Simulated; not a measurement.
# Pb4Hg2O10, r2SCAN: a self-consistent calculation at fixed positions

Program: an electronic-structure code (development build), plane waves with its own PAW datasets. The cell is a known structure type with other elements put in, at an estimated volume. It was generated, and needn't be a real material.

## Input

Lengths are in Å, energies in eV and positions fractional. Keys for the starting density, mixing and convergence are left out.

```yaml
crystal:
  lattice:
    - [0.0, 5.613202, 0.0]
    - [3.576812, -2.806601, 5.351294]
    - [3.825301, 2.806601, -5.351294]
  atoms:
    - { symbol: Pb, position: [0.34399, 0.68034, 0.00216] }
    - { symbol: Pb, position: [0.66581, 0.81966, 0.49784] }
    - { symbol: Pb, position: [0.65601, 0.31966, 0.99784] }
    - { symbol: Pb, position: [0.33419, 0.18034, 0.50216] }
    - { symbol: Hg, position: [0.0, 0.0, 0.0] }
    - { symbol: Hg, position: [0.0, 0.5, 0.5] }
    - { symbol: O, position: [0.239, 0.0143, 0.1309] }
    - { symbol: O, position: [0.3556, 0.4857, 0.3691] }
    - { symbol: O, position: [0.761, 0.9857, 0.8691] }
    - { symbol: O, position: [0.6444, 0.5143, 0.6309] }
    - { symbol: O, position: [0.7227, 0.8026, 0.128] }
    - { symbol: O, position: [0.0481, 0.6974, 0.372] }
    - { symbol: O, position: [0.2773, 0.1974, 0.872] }
    - { symbol: O, position: [0.9519, 0.3026, 0.628] }
    - { symbol: O, position: [0.1256, 0.75, 0.75] }
    - { symbol: O, position: [0.8744, 0.25, 0.25] }
kpoints:
  mp_grid: { grid: [4, 3, 3], shift: [0.5, 0.5, 0.5] }
magnetization:
  spin_polarized: false
scf:
  occupations: { method: fermi_dirac, width: 0.122 }
  lower_state_search: "off"
hamiltonian:
  pseudopotentials: { kind: paw }
  xc: r2scan
basis:
  ecutwfc: 500
```

## Result

- Free energy: -81002.1406 eV per cell, -5062.6338 eV per atom (its zero depends on the PAW datasets)
- Energy extrapolated to zero smearing: -81002.0256 eV per cell
- Valence electrons: 156
- k-points at the start of the run: 18
- Spin: not polarised

Electrons near each atom are the smooth valence density's integral over a sphere (radii in Å: Pb 1.40, Hg 1.40, O 0.95). The spheres may overlap, only waves up to 11 Å⁻¹ are summed, and the values aren't ionic charges.

| Atom | Electrons |
|---|---|
| Pb 1 | 11.86 |
| Pb 2 | 11.86 |
| Pb 3 | 11.86 |
| Pb 4 | 11.86 |
| Hg 5 | 20.13 |
| Hg 6 | 20.13 |
| O 7 | 5.73 |
| O 8 | 5.73 |
| O 9 | 5.73 |
| O 10 | 5.73 |
| O 11 | 5.71 |
| O 12 | 5.71 |
| O 13 | 5.71 |
| O 14 | 5.71 |
| O 15 | 5.67 |
| O 16 | 5.67 |

Long-wave Fourier components of the smooth valence density, as its integral over the cell times exp(-iG·r), in electrons:

| h k l | d, Å | Re | Im |
|---|---|---|---|
| 0 1 -1 | 5.351 | 31.5 | 0.00 |
| 1 0 0 | 4.971 | 20.1 | 0.00 |
| 1 -1 1 | 4.971 | 20.1 | 0.00 |
| 1 0 1 | 4.472 | -5.49 | 0.00 |
| 1 -1 0 | 4.472 | 5.49 | 0.00 |
| 0 1 1 | 3.700 | 33.7 | 0.00 |
| 1 0 -1 | 3.455 | -2.78 | 0.00 |
| 1 -1 2 | 3.455 | 2.78 | 0.00 |
| 1 1 0 | 3.408 | 1.90 | 0.00 |
| 1 -2 1 | 3.408 | -1.90 | 0.00 |
| 0 0 2 | 3.077 | 44.4 | 0.00 |
| 0 2 0 | 3.011 | 0.09 | 0.00 |
| 1 1 -1 | 3.011 | 44.5 | 0.00 |
| 1 -2 2 | 3.011 | 44.5 | 0.00 |

This state isn't known to be the ground state.
